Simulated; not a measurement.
# Mg4, PBE: a self-consistent calculation at fixed positions

Program: an electronic-structure code (development build), plane waves with its own PAW datasets. The cell is strained, with displaced atoms. It was generated, and needn't be a real material.

## Input

Lengths are in Å, energies in eV and positions fractional. Keys for the starting density, mixing and convergence are left out.

```yaml
crystal:
  lattice:
    - [4.957583, 2.810696, 0.033612]
    - [-1.648937, 2.804478, 0.019778]
    - [3.314491, 0.04667, 5.246671]
  atoms:
    - { symbol: Mg, position: [0.044386, 0.620635, 0.228513] }
    - { symbol: Mg, position: [0.53984, 0.117417, 0.251422] }
    - { symbol: Mg, position: [0.465297, 0.819447, 0.763806] }
    - { symbol: Mg, position: [0.953632, 0.397877, 0.749797] }
kpoints:
  mp_grid: { grid: [4, 6, 4], shift: [0.5, 0.5, 0.0] }
magnetization:
  spin_polarized: false
scf:
  occupations: { method: fermi_dirac, width: 0.1243 }
  lower_state_search: "off"
hamiltonian:
  pseudopotentials: { kind: paw }
  xc: pbe
basis:
  ecutwfc: 420
```

## Result

- Free energy: -7695.1574 eV per cell, -1923.7893 eV per atom (its zero depends on the PAW datasets)
- Energy extrapolated to zero smearing: -7695.1135 eV per cell
- Valence electrons: 40
- k-points at the start of the run: 48
- Spin: not polarised

Electrons near each atom are the smooth valence density's integral over a sphere (radii in Å: Mg 1.40). The spheres may overlap, only waves up to 11 Å⁻¹ are summed, and the values aren't ionic charges.

| Atom | Electrons |
|---|---|
| Mg 1 | 8.84 |
| Mg 2 | 8.83 |
| Mg 3 | 8.85 |
| Mg 4 | 8.83 |

Long-wave Fourier components of the smooth valence density, as its integral over the cell times exp(-iG·r), in electrons:

| h k l | d, Å | Re | Im |
|---|---|---|---|
| 0 0 1 | 5.239 | 1.84 | 0.05 |
| 1 0 1 | 5.031 | -0.39 | -0.49 |
| 1 0 0 | 4.981 | -0.22 | 0.37 |
| 0 1 0 | 3.117 | -2.63 | 2.33 |
| 0 1 -1 | 3.096 | 1.65 | 4.15 |
| 1 0 2 | 2.994 | 0.04 | -3.55 |
| 1 0 -1 | 2.962 | 1.05 | -0.42 |
| 2 0 1 | 2.849 | -12.4 | -0.08 |
| 1 -1 1 | 2.844 | -15.3 | 1.57 |
| 1 1 0 | 2.806 | -12.8 | -0.57 |
| 0 0 2 | 2.620 | -26.1 | -0.52 |
| 2 0 2 | 2.516 | -23.5 | -0.21 |
| 1 -1 0 | 2.505 | -21.5 | 1.34 |
| 1 -1 2 | 2.495 | 19.5 | -0.60 |

This state isn't known to be the ground state.
